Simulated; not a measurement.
# In2Si2Cs, r2SCAN: a self-consistent calculation at fixed positions

Program: an electronic-structure code (development build), plane waves with its own PAW datasets. The cell is a known structure type with other elements put in, at an estimated volume. It was generated, and needn't be a real material.

## Input

Lengths are in Å, energies in eV and positions fractional. Keys for the starting density, mixing and convergence are left out.

```yaml
crystal:
  lattice:
    - [4.747565, 0.0, 0.0]
    - [0.0, 4.747565, 0.0]
    - [0.0, 0.0, 6.439932]
  atoms:
    - { symbol: In, position: [0.0, 0.5, 0.5] }
    - { symbol: In, position: [0.5, 0.0, 0.5] }
    - { symbol: Si, position: [0.5, 0.5, 0.24] }
    - { symbol: Si, position: [0.5, 0.5, 0.76] }
    - { symbol: Cs, position: [0.0, 0.0, 0.0] }
kpoints:
  mp_grid: { grid: [4, 4, 3], shift: [0.0, 0.0, 0.5] }
magnetization:
  spin_polarized: false
scf:
  occupations: { method: fermi_dirac }
  lower_state_search: "off"
hamiltonian:
  pseudopotentials: { kind: paw }
  xc: r2scan
basis:
  ecutwfc: 500
```

## Result

- Free energy: -18186.5684 eV per cell, -3637.3137 eV per atom (its zero depends on the PAW datasets)
- Energy extrapolated to zero smearing: -18186.5362 eV per cell
- Valence electrons: 43
- k-points at the start of the run: 12
- Spin: not polarised

Electrons near each atom are the smooth valence density's integral over a sphere (radii in Å: In 1.40, Si 1.40, Cs 1.40). The spheres may overlap, only waves up to 11 Å⁻¹ are summed, and the values aren't ionic charges.

| Atom | Electrons |
|---|---|
| In 1 | 11.41 |
| In 2 | 11.41 |
| Si 3 | 2.94 |
| Si 4 | 2.94 |
| Cs 5 | 6.71 |

Long-wave Fourier components of the smooth valence density, as its integral over the cell times exp(-iG·r), in electrons:

| h k l | d, Å | Re | Im |
|---|---|---|---|
| 0 0 1 | 6.440 | -15.4 | 0.00 |
| 0 1 0 | 4.748 | 0.71 | 0.00 |
| 1 0 0 | 4.748 | 0.71 | 0.00 |
| 0 1 1 | 3.821 | 4.20 | 0.00 |
| 0 1 -1 | 3.821 | 4.20 | 0.00 |
| 1 0 1 | 3.821 | 4.20 | 0.00 |
| 1 0 -1 | 3.821 | 4.20 | 0.00 |
| 1 1 0 | 3.357 | -10.2 | 0.00 |
| 1 -1 0 | 3.357 | -10.2 | 0.00 |
| 0 0 2 | 3.220 | 16.8 | 0.00 |
| 1 1 1 | 2.977 | 18.1 | 0.00 |
| 1 1 -1 | 2.977 | 18.1 | 0.00 |
| 1 -1 1 | 2.977 | 18.1 | 0.00 |
| 1 -1 -1 | 2.977 | 18.1 | 0.00 |

This state isn't known to be the ground state.
